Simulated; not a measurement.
# Cd4Pd4Eu4, PBE: a self-consistent calculation at fixed positions

Program: an electronic-structure code (development build), plane waves with its own PAW datasets. The cell is strained, with displaced atoms. It was generated, and needn't be a real material.

## Input

Lengths are in Å, energies in eV and positions fractional. Keys for the starting density, mixing and convergence are left out.

```yaml
crystal:
  lattice:
    - [7.364081, -0.072996, -0.015257]
    - [-0.04304, 4.456821, 0.046868]
    - [-0.017666, 0.092042, 8.52948]
  atoms:
    - { symbol: Cd, position: [0.144297, 0.308014, 0.031588] }
    - { symbol: Cd, position: [0.386066, 0.719925, 0.551479] }
    - { symbol: Cd, position: [0.619789, 0.302744, 0.425044] }
    - { symbol: Cd, position: [0.862905, 0.769444, 0.942761] }
    - { symbol: Pd, position: [0.227039, 0.191583, 0.362126] }
    - { symbol: Pd, position: [0.232577, 0.718216, 0.899125] }
    - { symbol: Pd, position: [0.748282, 0.275765, 0.134116] }
    - { symbol: Pd, position: [0.721407, 0.769654, 0.612556] }
    - { symbol: Eu, position: [0.031454, 0.193104, 0.685341] }
    - { symbol: Eu, position: [0.443938, 0.785624, 0.158867] }
    - { symbol: Eu, position: [0.510005, 0.244647, 0.836862] }
    - { symbol: Eu, position: [0.951497, 0.770522, 0.341559] }
kpoints:
  mp_grid: { grid: [3, 4, 2], shift: [0.0, 0.5, 0.5] }
magnetization:
  spin_polarized: false
scf:
  occupations: { method: fermi_dirac }
  lower_state_search: "off"
hamiltonian:
  pseudopotentials: { kind: paw }
  xc: pbe
basis:
  ecutwfc: 420
```

## Result

- Free energy: -95953.7654 eV per cell, -7996.1471 eV per atom (its zero depends on the PAW datasets)
- Energy extrapolated to zero smearing: -95951.9986 eV per cell
- Valence electrons: 220
- k-points at the start of the run: 12
- Spin: not polarised

Electrons near each atom are the smooth valence density's integral over a sphere (radii in Å: Cd 1.40, Pd 1.40, Eu 1.40). The spheres may overlap, only waves up to 11 Å⁻¹ are summed, and the values aren't ionic charges.

| Atom | Electrons |
|---|---|
| Cd 1 | 19.14 |
| Cd 2 | 18.85 |
| Cd 3 | 18.86 |
| Cd 4 | 18.81 |
| Pd 5 | 17.27 |
| Pd 6 | 17.62 |
| Pd 7 | 17.27 |
| Pd 8 | 17.34 |
| Eu 9 | 14.73 |
| Eu 10 | 14.79 |
| Eu 11 | 14.74 |
| Eu 12 | 14.77 |

Long-wave Fourier components of the smooth valence density, as its integral over the cell times exp(-iG·r), in electrons:

| h k l | d, Å | Re | Im |
|---|---|---|---|
| 0 0 1 | 8.528 | 4.44 | -2.73 |
| 1 0 0 | 7.363 | -3.00 | -2.71 |
| 1 0 -1 | 5.584 | 18.3 | -9.65 |
| 1 0 1 | 5.563 | 22.3 | -6.44 |
| 0 1 0 | 4.455 | -1.18 | 2.73 |
| 0 0 2 | 4.264 | 27.8 | 9.19 |
| 0 1 1 | 3.984 | -23.0 | -2.20 |
| 0 1 -1 | 3.915 | 12.1 | -4.45 |
| 1 -1 0 | 3.845 | 9.67 | 1.39 |
| 1 1 0 | 3.779 | 3.26 | -0.77 |
| 1 0 -2 | 3.696 | -19.1 | -12.3 |
| 1 0 2 | 3.684 | 14.5 | 4.03 |
| 2 0 0 | 3.682 | -15.4 | -3.58 |
| 1 -1 -1 | 3.532 | -1.96 | -4.98 |

This state isn't known to be the ground state.
